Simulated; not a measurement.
# Al4C3, PBEsol: a self-consistent calculation at fixed positions

Program: an electronic-structure code (development build), plane waves with its own PAW datasets. The cell is strained, with displaced atoms. It was generated, and needn't be a real material.

## Input

Lengths are in Å, energies in eV and positions fractional. Keys for the starting density, mixing and convergence are left out.

```yaml
crystal:
  lattice:
    - [3.31239, 0.000369, 0.00325]
    - [-1.655875, 2.867553, -0.002059]
    - [-1.64796, 0.954475, 8.296557]
  atoms:
    - { symbol: Al, position: [0.130939, 0.890408, 0.39564] }
    - { symbol: Al, position: [0.874133, 0.140218, 0.62452] }
    - { symbol: C, position: [0.324336, 0.874551, 0.646914] }
    - { symbol: C, position: [0.771966, 0.173141, 0.373937] }
    - { symbol: Al, position: [0.328619, 0.764191, 0.868572] }
    - { symbol: Al, position: [0.715521, 0.357735, 0.143114] }
    - { symbol: C, position: [0.023161, 0.044394, 0.025004] }
kpoints:
  mp_grid: { grid: [6, 6, 2], shift: [0.5, 0.5, 0.5] }
magnetization:
  spin_polarized: false
scf:
  occupations: { method: fermi_dirac }
  lower_state_search: "off"
hamiltonian:
  pseudopotentials: { kind: paw }
  xc: pbesol
basis:
  ecutwfc: 420
```

## Result

- Free energy: -2836.4164 eV per cell, -405.2023 eV per atom (its zero depends on the PAW datasets)
- Energy extrapolated to zero smearing: -2836.4164 eV per cell
- Valence electrons: 24
- k-points at the start of the run: 36
- Spin: not polarised

Electrons near each atom are the smooth valence density's integral over a sphere (radii in Å: Al 1.40, C 1.06). The spheres may overlap, only waves up to 11 Å⁻¹ are summed, and the values aren't ionic charges.

| Atom | Electrons |
|---|---|
| Al 1 | 3.35 |
| Al 2 | 3.57 |
| C 3 | 4.28 |
| C 4 | 4.21 |
| Al 5 | 2.56 |
| Al 6 | 2.68 |
| C 7 | 3.76 |

Long-wave Fourier components of the smooth valence density, as its integral over the cell times exp(-iG·r), in electrons:

| h k l | d, Å | Re | Im |
|---|---|---|---|
| 0 0 1 | 8.298 | -1.77 | -0.17 |
| 0 0 2 | 4.149 | 2.05 | -0.88 |
| 1 0 0 | 2.850 | 1.76 | -0.07 |
| 0 1 0 | 2.849 | 5.53 | -1.05 |
| 1 -1 -1 | 2.849 | 3.91 | 0.62 |
| 1 -1 0 | 2.796 | -2.57 | 0.84 |
| 1 0 -1 | 2.794 | -1.35 | 0.88 |
| 0 1 1 | 2.794 | -3.26 | 0.35 |
| 0 0 3 | 2.766 | 5.89 | -1.90 |
| 1 0 1 | 2.607 | 5.20 | -1.99 |
| 0 1 -1 | 2.605 | 2.74 | -0.42 |
| 1 -1 -2 | 2.603 | 4.23 | 0.77 |
| 1 -1 1 | 2.487 | 5.07 | -0.97 |
| 0 1 2 | 2.485 | 3.88 | -1.73 |

This state isn't known to be the ground state.
